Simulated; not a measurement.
# Pt4SbHgSe6, a composed functional: a self-consistent calculation at fixed positions

Program: an electronic-structure code (development build), plane waves with its own PAW datasets. The cell is a crystal's, with a point defect. It was generated, and needn't be a real material.

## Input

Lengths are in Å, energies in eV and positions fractional. Keys for the starting density, mixing and convergence are left out.

```yaml
crystal:
  lattice:
    - [7.400419, 0.013839, -0.010458]
    - [0.013839, 7.369074, 0.116382]
    - [-0.007537, 0.083877, 5.289367]
  atoms:
    - { symbol: Pt, position: [0.000679, 0.997883, 0.001084] }
    - { symbol: Pt, position: [0.503492, 0.994965, 0.999471] }
    - { symbol: Pt, position: [0.004852, 0.50194, 0.00251] }
    - { symbol: Pt, position: [0.492482, 0.500117, 0.004897] }
    - { symbol: Sb, position: [0.321882, 0.668102, 0.355254] }
    - { symbol: Hg, position: [0.673729, 0.347766, 0.637858] }
    - { symbol: Se, position: [0.822221, 0.185778, 0.261164] }
    - { symbol: Se, position: [0.824378, 0.646024, 0.25469] }
    - { symbol: Se, position: [0.359008, 0.173835, 0.245635] }
    - { symbol: Se, position: [0.191156, 0.818741, 0.758712] }
    - { symbol: Se, position: [0.643425, 0.824368, 0.754546] }
    - { symbol: Se, position: [0.185498, 0.364142, 0.754836] }
kpoints:
  mp_grid: { grid: [3, 3, 4], shift: [0.0, 0.5, 0.0] }
magnetization:
  spin_polarized: false
scf:
  occupations: { method: cold, width: 0.0129 }
  lower_state_search: "off"
hamiltonian:
  pseudopotentials: { kind: paw }
  xc: { exchange: { b88: 0.25, rpbe: 0.75 }, correlation: lda }
basis:
  ecutwfc: 420
```

## Result

- Free energy: -104105.1126 eV per cell, -8675.4261 eV per atom (its zero depends on the PAW datasets)
- Energy extrapolated to zero smearing: -104105.1126 eV per cell
- Valence electrons: 203
- k-points at the start of the run: 19
- Spin: not polarised

Electrons near each atom are the smooth valence density's integral over a sphere (radii in Å: Pt 1.40, Sb 1.40, Hg 1.40, Se 1.40). The spheres may overlap, only waves up to 11 Å⁻¹ are summed, and the values aren't ionic charges.

| Atom | Electrons |
|---|---|
| Pt 1 | 16.93 |
| Pt 2 | 17.44 |
| Pt 3 | 17.35 |
| Pt 4 | 16.84 |
| Sb 5 | 12.96 |
| Hg 6 | 18.58 |
| Se 7 | 14.99 |
| Se 8 | 15.17 |
| Se 9 | 15.22 |
| Se 10 | 15.07 |
| Se 11 | 15.33 |
| Se 12 | 15.25 |

Long-wave Fourier components of the smooth valence density, as its integral over the cell times exp(-iG·r), in electrons:

| h k l | d, Å | Re | Im |
|---|---|---|---|
| 1 0 0 | 7.400 | -8.45 | 2.46 |
| 0 1 0 | 7.366 | -10.3 | -1.86 |
| 0 0 1 | 5.287 | 42.6 | 2.50 |
| 1 1 0 | 5.231 | 2.54 | 0.02 |
| 1 -1 0 | 5.211 | -9.87 | -3.07 |
| 0 1 1 | 4.361 | 0.07 | 1.65 |
| 1 0 -1 | 4.308 | -1.52 | -2.66 |
| 1 0 1 | 4.296 | 15.5 | -9.00 |
| 0 1 -1 | 4.232 | 18.7 | 6.37 |
| 1 -1 -1 | 3.758 | 18.0 | 5.11 |
| 1 1 1 | 3.757 | -15.4 | 5.13 |
| 2 0 0 | 3.700 | -1.01 | -1.60 |
| 0 2 0 | 3.683 | 5.46 | 6.25 |
| 1 1 -1 | 3.681 | -17.4 | -0.74 |

This state isn't known to be the ground state.
